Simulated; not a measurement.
# F6ZrV, PBE: a self-consistent calculation at fixed positions

Program: an electronic-structure code (development build), plane waves with its own PAW datasets. The cell is disordered. It was generated, and needn't be a real material.

## Input

Lengths are in Å, energies in eV and positions fractional. Keys for the starting density, mixing and convergence are left out.

```yaml
crystal:
  lattice:
    - [5.099514, -0.184301, -0.236937]
    - [-0.528358, 5.410597, 0.019742]
    - [0.132656, -0.217917, 4.987747]
  atoms:
    - { symbol: F, position: [0.589851, 0.031869, 0.782558] }
    - { symbol: F, position: [0.691709, 0.988586, 0.399326] }
    - { symbol: F, position: [0.199706, 0.04689, 0.751279] }
    - { symbol: F, position: [0.916779, 0.240252, 0.640324] }
    - { symbol: F, position: [0.98989, 0.64786, 0.636109] }
    - { symbol: F, position: [0.203753, 0.259505, 0.151476] }
    - { symbol: Zr, position: [0.472717, 0.508008, 0.620688] }
    - { symbol: V, position: [0.054699, 0.749412, 0.143197] }
kpoints:
  mp_grid: { grid: [4, 4, 4], shift: [0.5, 0.0, 0.5] }
magnetization:
  spin_polarized: false
scf:
  occupations: { method: fermi_dirac }
  lower_state_search: "off"
hamiltonian:
  pseudopotentials: { kind: paw }
  xc: pbe
basis:
  ecutwfc: 420
```

## Result

- Free energy: -11933.6469 eV per cell, -1491.7059 eV per atom (its zero depends on the PAW datasets)
- Energy extrapolated to zero smearing: -11933.3847 eV per cell
- Valence electrons: 67
- k-points at the start of the run: 32
- Spin: not polarised

Electrons near each atom are the smooth valence density's integral over a sphere (radii in Å: F 0.96, Zr 1.40, V 1.40). The spheres may overlap, only waves up to 11 Å⁻¹ are summed, and the values aren't ionic charges.

| Atom | Electrons |
|---|---|
| F 1 | 6.51 |
| F 2 | 6.52 |
| F 3 | 6.52 |
| F 4 | 6.52 |
| F 5 | 6.60 |
| F 6 | 6.54 |
| Zr 7 | 9.29 |
| V 8 | 11.19 |

Long-wave Fourier components of the smooth valence density, as its integral over the cell times exp(-iG·r), in electrons:

| h k l | d, Å | Re | Im |
|---|---|---|---|
| 0 1 0 | 5.383 | 6.51 | 0.53 |
| 1 0 0 | 5.061 | 9.59 | -4.23 |
| 0 0 1 | 4.988 | -8.03 | 11.0 |
| 1 -1 0 | 3.962 | -0.43 | -1.68 |
| 0 1 -1 | 3.744 | -2.81 | 1.00 |
| 1 0 -1 | 3.596 | 7.70 | -4.30 |
| 0 1 1 | 3.579 | 9.38 | 2.96 |
| 1 0 1 | 3.511 | 1.58 | -16.1 |
| 1 1 0 | 3.463 | -3.36 | 11.0 |
| 1 -1 1 | 3.124 | 0.86 | -11.9 |
| 1 -1 -1 | 3.081 | 0.79 | -5.50 |
| 1 1 -1 | 2.907 | -13.4 | -2.74 |
| 1 1 1 | 2.786 | 5.51 | 3.72 |
| 0 2 0 | 2.691 | -0.25 | -9.50 |

This state isn't known to be the ground state.
